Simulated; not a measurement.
# O2Br2Bi2, r2SCAN: a self-consistent calculation at fixed positions

Program: an electronic-structure code (development build), plane waves with its own PAW datasets. The cell matches entry 1539092 of the Crystallography Open Database, at 1.028 times its volume per atom.

## Input

Lengths are in Å, energies in eV and positions fractional. Keys for the starting density, mixing and convergence are left out.

```yaml
crystal:
  lattice:
    - [3.959079, 0.0, 0.0]
    - [0.0, 3.959079, 0.0]
    - [0.0, 0.0, 8.16642]
  atoms:
    - { symbol: O, position: [0.0, 0.0, 0.0] }
    - { symbol: O, position: [0.5, 0.5, 0.0] }
    - { symbol: Br, position: [0.0, 0.5, 0.653] }
    - { symbol: Br, position: [0.5, 0.0, 0.347] }
    - { symbol: Bi, position: [0.0, 0.5, 0.154] }
    - { symbol: Bi, position: [0.5, 0.0, 0.846] }
kpoints:
  mp_grid: { grid: [5, 5, 3], shift: [0.0, 0.0, 0.0] }
magnetization:
  spin_polarized: false
scf:
  occupations: { method: tetrahedron }
  lower_state_search: "off"
hamiltonian:
  pseudopotentials: { kind: paw }
  xc: r2scan
basis:
  ecutwfc: 500
```

## Result

- Free energy: -31547.2099 eV per cell, -5257.8683 eV per atom (its zero depends on the PAW datasets)
- Valence electrons: 56
- k-points at the start of the run: 12
- Spin: not polarised

Electrons near each atom are the smooth valence density's integral over a sphere (radii in Å: O 0.95, Br 1.40, Bi 1.40). The spheres may overlap, only waves up to 11 Å⁻¹ are summed, and the values aren't ionic charges.

| Atom | Electrons |
|---|---|
| O 1 | 5.67 |
| O 2 | 5.67 |
| Br 3 | 6.09 |
| Br 4 | 6.09 |
| Bi 5 | 12.54 |
| Bi 6 | 12.54 |

Long-wave Fourier components of the smooth valence density, as its integral over the cell times exp(-iG·r), in electrons:

| h k l | d, Å | Re | Im |
|---|---|---|---|
| 0 0 1 | 8.166 | 19.6 | 0.00 |
| 0 0 2 | 4.083 | 0.11 | 0.00 |
| 0 1 1 | 3.562 | 0.00 | 8.82 |
| 0 1 -1 | 3.562 | 0.00 | -8.82 |
| 1 0 1 | 3.562 | 0.00 | -8.82 |
| 1 0 -1 | 3.562 | 0.00 | 8.82 |
| 0 1 2 | 2.842 | 0.00 | 18.6 |
| 0 1 -2 | 2.842 | 0.00 | -18.6 |
| 1 0 2 | 2.842 | 0.00 | -18.6 |
| 1 0 -2 | 2.842 | 0.00 | 18.6 |
| 1 1 0 | 2.800 | -10.9 | 0.00 |
| 1 -1 0 | 2.800 | -10.9 | 0.00 |
| 0 0 3 | 2.722 | -0.80 | 0.00 |
| 1 1 1 | 2.648 | 3.05 | 0.00 |

This state isn't known to be the ground state.
